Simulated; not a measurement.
# BrZn, a composed functional with spin-orbit coupling: a self-consistent calculation at fixed positions

Program: an electronic-structure code (development build), plane waves with its own PAW datasets. The cell is a known structure type with other elements put in, then strained and with its atoms displaced. It was generated, and needn't be a real material.

## Input

Lengths are in Å, energies in eV and positions fractional. Keys for the starting density, mixing and convergence are left out.

```yaml
crystal:
  lattice:
    - [0.017882, 2.841168, 2.825823]
    - [2.858543, -0.002066, 2.845771]
    - [2.853037, 2.855611, 0.003439]
  atoms:
    - { symbol: Br, position: [0.498194, 0.481629, 0.525814] }
    - { symbol: Zn, position: [0.96657, 0.015999, 0.004841] }
kpoints:
  mp_grid: { grid: [3, 3, 3], shift: [0, 0, 0] }
magnetization:
  noncollinear: true
  spin_orbit: true
scf:
  occupations: { method: fermi_dirac }
hamiltonian:
  pseudopotentials: { kind: paw_fr }
  xc:
    exchange: hjs_pbesol
    correlation: pbesol
    exx: { coeff: 0.251, omega: 0.292 }
basis:
  ecutwfc: 420
```

## Result

The hybrid ran on the mesh above. Its free energy and density were then corrected to a 6×6×6 mesh, by adding the change that a PBEsol run showed between the two meshes.

- Free energy: -6042.1396 eV per cell, -3021.0698 eV per atom (its zero depends on the PAW datasets)
- Valence electrons: 19
- k-points at the start of the run: 14
- Spin: spinor wavefunctions, with every site's spin moment under 0.01 μB

Electrons near each atom are the smooth valence density's integral over a sphere (radii in Å: Br 1.40, Zn 1.40). The spheres may overlap, only waves up to 11 Å⁻¹ are summed, and the values aren't ionic charges.

| Atom | Electrons |
|---|---|
| Br 1 | 6.03 |
| Zn 2 | 10.90 |

Long-wave Fourier components of the smooth valence density, as its integral over the cell times exp(-iG·r), in electrons:

| h k l | d, Å | Re | Im |
|---|---|---|---|
| 0 1 0 | 3.294 | 5.50 | -1.26 |
| 1 1 1 | 3.291 | 5.50 | 0.81 |
| 0 0 1 | 3.285 | 5.56 | 0.26 |
| 1 0 0 | 3.263 | 5.34 | 1.79 |
| 1 0 1 | 2.849 | 10.6 | 1.06 |
| 0 1 1 | 2.847 | 10.7 | -1.18 |
| 1 1 0 | 2.834 | 10.6 | 1.21 |
| 1 1 2 | 2.018 | 7.26 | 0.16 |
| 1 2 1 | 2.017 | 7.27 | -0.08 |
| 0 1 -1 | 2.015 | 7.22 | -0.24 |
| 1 -1 0 | 2.010 | 6.93 | 1.90 |
| 2 1 1 | 2.003 | 6.95 | 1.83 |
| 1 0 -1 | 2.000 | 7.00 | 1.67 |
| 1 2 2 | 1.721 | 5.48 | -0.26 |

This state isn't known to be the ground state.
